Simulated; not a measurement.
# S7P2Hg2, PBEsol: a self-consistent calculation at fixed positions

Program: an electronic-structure code (development build), plane waves with its own PAW datasets. The cell is strained, with displaced atoms. It was generated, and needn't be a real material.

## Input

Lengths are in Å, energies in eV and positions fractional. Keys for the starting density, mixing and convergence are left out.

```yaml
crystal:
  lattice:
    - [0.036035, 5.97741, -0.038397]
    - [5.411161, -2.955042, 0.11275]
    - [1.803072, 0.064053, -7.998724]
  atoms:
    - { symbol: S, position: [0.791906, 0.060229, 0.75617] }
    - { symbol: S, position: [0.731636, 0.931009, 0.219344] }
    - { symbol: S, position: [0.611335, 0.509996, 0.650592] }
    - { symbol: S, position: [0.079956, 0.4715, 0.375865] }
    - { symbol: P, position: [0.928019, 0.816009, 0.689927] }
    - { symbol: P, position: [0.074811, 0.166291, 0.296102] }
    - { symbol: Hg, position: [0.214845, 0.424992, 0.809922] }
    - { symbol: Hg, position: [0.746811, 0.571124, 0.209719] }
    - { symbol: S, position: [0.082247, 0.716432, 0.896376] }
    - { symbol: S, position: [0.373357, 0.286264, 0.119149] }
    - { symbol: S, position: [0.205738, 0.991412, 0.507719] }
kpoints:
  mp_grid: { grid: [4, 4, 3], shift: [0.5, 0.5, 0.0] }
magnetization:
  spin_polarized: false
scf:
  occupations: { method: fermi_dirac }
  lower_state_search: "off"
hamiltonian:
  pseudopotentials: { kind: paw }
  xc: pbesol
basis:
  ecutwfc: 420
```

## Result

- Free energy: -35011.5508 eV per cell, -3182.8683 eV per atom (its zero depends on the PAW datasets)
- Energy extrapolated to zero smearing: -35011.5506 eV per cell
- Valence electrons: 92
- k-points at the start of the run: 24
- Spin: not polarised

Electrons near each atom are the smooth valence density's integral over a sphere (radii in Å: S 1.32, P 1.39, Hg 1.40). The spheres may overlap, only waves up to 11 Å⁻¹ are summed, and the values aren't ionic charges.

| Atom | Electrons |
|---|---|
| S 1 | 5.25 |
| S 2 | 5.47 |
| S 3 | 5.44 |
| S 4 | 5.30 |
| P 5 | 5.60 |
| P 6 | 5.31 |
| Hg 7 | 18.59 |
| Hg 8 | 18.73 |
| S 9 | 5.39 |
| S 10 | 5.52 |
| S 11 | 5.54 |

Long-wave Fourier components of the smooth valence density, as the integral over the cell of the density times exp(-iG·r), in electrons:

| h k l | d, Å | Re | Im |
|---|---|---|---|
| 0 0 1 | 8.028 | 5.82 | -0.21 |
| 0 1 0 | 5.317 | -25.2 | -0.23 |
| 1 0 0 | 5.231 | 12.6 | 0.28 |
| 1 -1 0 | 5.190 | 19.9 | -0.08 |
| 0 1 1 | 4.916 | -3.60 | -0.10 |
| 1 0 1 | 4.625 | 21.5 | 3.20 |
| 1 -1 -1 | 4.544 | 22.3 | 7.07 |
| 1 -1 1 | 4.194 | -18.3 | -1.55 |
| 1 0 -1 | 4.175 | -24.0 | -4.94 |
| 0 1 -1 | 4.069 | -14.2 | -0.89 |
| 0 0 2 | 4.014 | -31.6 | 1.28 |
| 0 1 2 | 3.571 | 21.7 | -3.60 |
| 1 0 2 | 3.371 | 16.9 | -0.25 |
| 1 -1 -2 | 3.319 | 7.44 | 2.86 |

This state isn't known to be the ground state.
